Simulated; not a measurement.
# KErTe2, PBE: a self-consistent calculation at fixed positions

Program: an electronic-structure code (development build), plane waves with its own PAW datasets. The cell is strained, with displaced atoms. It was generated, and needn't be a real material.

## Input

Lengths are in Å, energies in eV and positions fractional. Keys for the starting density, mixing and convergence are left out.

```yaml
crystal:
  lattice:
    - [2.16559, 3.740327, 0.007521]
    - [-2.181692, 3.749624, -0.010152]
    - [0.037789, -2.499434, 7.970538]
  atoms:
    - { symbol: K, position: [0.560908, 0.455666, 0.518774] }
    - { symbol: Er, position: [0.941379, 0.008944, 0.984175], spin: 3.0 }
    - { symbol: Te, position: [0.267472, 0.25264, 0.827076] }
    - { symbol: Te, position: [0.681014, 0.84084, 0.19982] }
kpoints:
  mp_grid: { grid: [5, 5, 3], shift: [0.5, 0.0, 0.0] }
magnetization:
  spin_polarized: true
scf:
  occupations: { method: fermi_dirac }
hamiltonian:
  pseudopotentials: { kind: paw }
  xc: pbe
basis:
  ecutwfc: 420
```

## Result

- Free energy: -27588.9257 eV per cell, -6897.2314 eV per atom (its zero depends on the PAW datasets)
- Energy extrapolated to zero smearing: -27588.8821 eV per cell
- Valence electrons: 63
- k-points at the start of the run: 38
- Spin: collinear
- Total spin moment of the cell: about 2.8 μB

Electrons near each atom are the smooth valence density's integral over a sphere (radii in Å: K 1.40, Er 1.40, Te 1.40). The spheres may overlap, only waves up to 11 Å⁻¹ are summed, and the values aren't ionic charges. The spin moments are the program's own, from other spheres that don't overlap.

| Atom | Electrons | Spin moment, μB |
|---|---|---|
| K 1 | 7.85 | 0.00 |
| Er 2 | 20.10 | 2.66 |
| Te 3 | 14.40 | 0.01 |
| Te 4 | 14.26 | 0.02 |

Long-wave Fourier components of the smooth valence density, as its integral over the cell times exp(-iG·r), in electrons:

| h k l | d, Å | Re | Im |
|---|---|---|---|
| 0 0 1 | 7.970 | 23.7 | 1.95 |
| 0 0 2 | 3.985 | 6.44 | 4.63 |
| 0 1 0 | 3.717 | 16.4 | -4.34 |
| 1 0 0 | 3.711 | 3.75 | 7.12 |
| 1 1 -1 | 3.700 | 1.17 | 3.81 |
| 0 1 -1 | 3.600 | 4.58 | 3.31 |
| 1 0 -1 | 3.574 | 0.14 | -2.50 |
| 1 1 0 | 3.573 | -0.53 | 7.18 |
| 1 0 1 | 3.188 | 33.6 | 5.40 |
| 0 1 1 | 3.176 | 38.5 | -5.78 |
| 1 1 -2 | 3.175 | 33.8 | 2.93 |
| 0 1 -2 | 2.970 | -6.77 | -4.02 |
| 1 1 1 | 2.947 | 1.31 | 8.37 |
| 1 0 -2 | 2.943 | 0.34 | 0.15 |

This state isn't known to be the ground state. An open f shell has many self-consistent states, and a run often ends in a higher one.
